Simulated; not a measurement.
# CoPbO3, HSE06: a self-consistent calculation at fixed positions

Program: an electronic-structure code (development build), plane waves with its own PAW datasets. The cell is a known structure type with other elements put in, at an estimated volume. It was generated, and needn't be a real material.

## Input

Lengths are in Å, energies in eV and positions fractional. Keys for the starting density, mixing and convergence are left out.

```yaml
crystal:
  lattice:
    - [3.80426134, 0.0, 0.0]
    - [0.0, 3.80426134, 0.0]
    - [0.0, 0.0, 4.67547584]
  atoms:
    - { symbol: Co, position: [0.0, 0.0, 0.0], spin: 3.0 }
    - { symbol: Pb, position: [0.5, 0.5, 0.5708], spin: 0.0 }
    - { symbol: O, position: [0.5, 0.0, 0.8806], spin: 0.0 }
    - { symbol: O, position: [0.0, 0.5, 0.8806], spin: 0.0 }
    - { symbol: O, position: [0.0, 0.0, 0.358], spin: 0.0 }
kpoints:
  mp_grid: { grid: [5, 5, 4], shift: [0, 0, 0] }
magnetization:
  spin_polarized: true
scf:
  occupations: { method: fermi_dirac }
hamiltonian:
  pseudopotentials: { kind: paw }
  xc: hse06
basis:
  ecutwfc: 420
```

## Result

- Free energy: -18732.4074 eV per cell, -3746.4815 eV per atom (its zero depends on the PAW datasets)
- Energy extrapolated to zero smearing: -18732.4068 eV per cell
- Valence electrons: 49
- k-points at the start of the run: 18
- Spin: collinear
- Total spin moment of the cell: about 5.0 μB

Electrons near each atom are the smooth valence density's integral over a sphere (radii in Å: Co 1.39, Pb 1.40, O 0.95). The spheres may overlap, only waves up to 11 Å⁻¹ are summed, and the values aren't ionic charges. The spin moments are the program's own, from other spheres that don't overlap.

| Atom | Electrons | Spin moment, μB |
|---|---|---|
| Co 1 | 17.40 | 2.99 |
| Pb 2 | 11.88 | 0.03 |
| O 3 | 5.69 | 0.37 |
| O 4 | 5.69 | 0.37 |
| O 5 | 5.62 | 0.72 |

Long-wave Fourier components of the smooth valence density, as the integral over the cell of the density times exp(-iG·r), in electrons:

| h k l | d, Å | Re | Im |
|---|---|---|---|
| 0 0 1 | 4.676 | 9.68 | 7.58 |
| 0 1 0 | 3.804 | 9.39 | 0.00 |
| 1 0 0 | 3.804 | 9.39 | 0.00 |
| 0 1 1 | 2.951 | 16.0 | -6.57 |
| 0 1 -1 | 2.951 | 16.0 | 6.57 |
| 1 0 1 | 2.951 | 16.0 | -6.57 |
| 1 0 -1 | 2.951 | 16.0 | 6.57 |
| 1 1 0 | 2.690 | 14.0 | 0.00 |
| 1 -1 0 | 2.690 | 14.0 | 0.00 |
| 0 0 2 | 2.338 | 13.8 | 6.50 |
| 1 1 1 | 2.332 | -2.03 | -5.52 |
| 1 1 -1 | 2.332 | -2.03 | 5.52 |
| 1 -1 1 | 2.332 | -2.03 | -5.52 |
| 1 -1 -1 | 2.332 | -2.03 | 5.52 |

This state isn't known to be the ground state. A hybrid can settle in a wrong state on a partly filled d or f shell, so these values are doubtful.
